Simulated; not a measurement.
# F6CdPdP, a composed functional: a self-consistent calculation at fixed positions

Program: an electronic-structure code (development build), plane waves with its own PAW datasets. The cell is a crystal's, with a point defect. It was generated, and needn't be a real material.

## Input

Lengths are in Å, energies in eV and positions fractional. Keys for the starting density, mixing and convergence are left out.

```yaml
crystal:
  lattice:
    - [5.239413, -0.135766, 0.039617]
    - [-2.737283, 4.569197, 0.016492]
    - [-2.621492, 1.607899, 4.778975]
  atoms:
    - { symbol: F, position: [0.251151, 0.056545, 0.757164] }
    - { symbol: F, position: [0.893866, 0.417589, 0.730727] }
    - { symbol: F, position: [0.600211, 0.754486, 0.735076] }
    - { symbol: F, position: [0.750765, 0.928487, 0.254741] }
    - { symbol: F, position: [0.098097, 0.591283, 0.234721] }
    - { symbol: F, position: [0.424778, 0.259161, 0.226461] }
    - { symbol: Cd, position: [0.516167, 0.490715, 0.549263] }
    - { symbol: Pd, position: [0.973198, 0.970476, 0.98914] }
    - { symbol: P, position: [0.745523, 0.227777, 0.379186] }
kpoints:
  mp_grid: { grid: [4, 4, 4], shift: [0.0, 0.0, 0.5] }
magnetization:
  spin_polarized: false
scf:
  occupations: { method: gaussian, width: 0.0178 }
  lower_state_search: "off"
hamiltonian:
  pseudopotentials: { kind: paw }
  xc: { exchange: r2scan, correlation: pbesol }
total_charge: -2
basis:
  ecutwfc: 500
```

## Result

- Free energy: -20874.0950 eV per cell, -2319.3439 eV per atom (its zero depends on the PAW datasets)
- Energy extrapolated to zero smearing: -20874.0946 eV per cell
- Valence electrons: 87
- k-points at the start of the run: 32
- Spin: not polarised

Electrons near each atom are the smooth valence density's integral over a sphere (radii in Å: F 0.96, Cd 1.40, Pd 1.40, P 1.39). The spheres may overlap, only waves up to 11 Å⁻¹ are summed, and the values aren't ionic charges.

| Atom | Electrons |
|---|---|
| F 1 | 6.83 |
| F 2 | 6.86 |
| F 3 | 6.93 |
| F 4 | 6.80 |
| F 5 | 6.82 |
| F 6 | 6.95 |
| Cd 7 | 19.49 |
| Pd 8 | 17.78 |
| P 9 | 6.02 |

Long-wave Fourier components of the smooth valence density, as its integral over the cell times exp(-iG·r), in electrons:

| h k l | d, Å | Re | Im |
|---|---|---|---|
| 0 0 1 | 4.786 | -2.91 | 4.23 |
| 1 -1 -1 | 4.399 | -1.66 | -7.35 |
| 0 1 0 | 4.270 | -0.74 | -0.19 |
| 1 0 0 | 4.254 | -2.24 | 8.09 |
| 1 -1 0 | 3.900 | 25.6 | -3.40 |
| 0 1 1 | 3.840 | 25.6 | 0.87 |
| 1 0 -1 | 3.730 | 27.5 | 0.57 |
| 1 -1 -2 | 2.829 | 24.0 | 4.97 |
| 1 0 1 | 2.818 | 22.3 | -5.26 |
| 0 1 -1 | 2.782 | 24.7 | 5.73 |
| 1 -2 -1 | 2.662 | 6.83 | -0.03 |
| 2 -1 -1 | 2.617 | 8.50 | 3.84 |
| 1 1 0 | 2.545 | 10.1 | 3.50 |
| 1 -1 1 | 2.446 | 2.23 | 4.84 |

This state isn't known to be the ground state.
